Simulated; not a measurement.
# Be2Ho2P2, a composed functional: a self-consistent calculation at fixed positions

Program: an electronic-structure code (development build), plane waves with its own PAW datasets. The cell is a known structure type with other elements put in, at an estimated volume. It was generated, and needn't be a real material.

## Input

Lengths are in Å, energies in eV and positions fractional. Keys for the starting density, mixing and convergence are left out.

```yaml
crystal:
  lattice:
    - [3.974328, 0.0, 0.0]
    - [0.0, 3.974328, 0.0]
    - [0.0, 0.0, 6.62791]
  atoms:
    - { symbol: Be, position: [0.0, 0.0, 0.0] }
    - { symbol: Be, position: [0.5, 0.5, 0.0] }
    - { symbol: Ho, position: [0.5, 0.0, 0.659] }
    - { symbol: Ho, position: [0.0, 0.5, 0.341] }
    - { symbol: P, position: [0.5, 0.0, 0.219] }
    - { symbol: P, position: [0.0, 0.5, 0.781] }
kpoints:
  mp_grid: { grid: [3, 3, 2], shift: [0, 0, 0] }
magnetization:
  spin_polarized: false
scf:
  occupations: { method: fermi_dirac }
hamiltonian:
  pseudopotentials: { kind: paw }
  xc:
    exchange: pbe
    correlation: pbe
    exx: { coeff: 0.261, omega: 0.228 }
basis:
  ecutwfc: 420
```

## Result

The hybrid ran on the mesh above. Its free energy and density were then corrected to a 5×5×3 mesh, by adding the change that a PBE run showed between the two meshes.

- Free energy: -24331.0980 eV per cell, -4055.1830 eV per atom (its zero depends on the PAW datasets)
- Valence electrons: 56
- Spin: not polarised

Electrons near each atom are the smooth valence density's integral over a sphere (radii in Å: Be 1.31, Ho 1.40, P 1.39). The spheres may overlap, only waves up to 11 Å⁻¹ are summed, and the values aren't ionic charges.

| Atom | Electrons |
|---|---|
| Be 1 | 1.74 |
| Be 2 | 1.74 |
| Ho 3 | 18.89 |
| Ho 4 | 18.89 |
| P 5 | 4.57 |
| P 6 | 4.57 |

Long-wave Fourier components of the smooth valence density, as its integral over the cell times exp(-iG·r), in electrons:

| h k l | d, Å | Re | Im |
|---|---|---|---|
| 0 0 1 | 6.628 | -15.8 | 0.00 |
| 0 1 1 | 3.409 | 0.00 | 20.1 |
| 0 1 -1 | 3.409 | 0.00 | -20.1 |
| 1 0 1 | 3.409 | 0.00 | -20.1 |
| 1 0 -1 | 3.409 | 0.00 | 20.1 |
| 0 0 2 | 3.314 | -14.5 | 0.00 |
| 1 1 0 | 2.810 | -27.7 | 0.00 |
| 1 -1 0 | 2.810 | -27.7 | 0.00 |
| 1 1 1 | 2.587 | 13.1 | 0.00 |
| 1 1 -1 | 2.587 | 13.1 | 0.00 |
| 1 -1 1 | 2.587 | 13.1 | 0.00 |
| 1 -1 -1 | 2.587 | 13.1 | 0.00 |
| 0 1 2 | 2.545 | 0.00 | -22.5 |
| 0 1 -2 | 2.545 | 0.00 | 22.4 |

A later search on this cell and these settings reached a state 216 meV per atom lower, so the state above isn't the ground state.
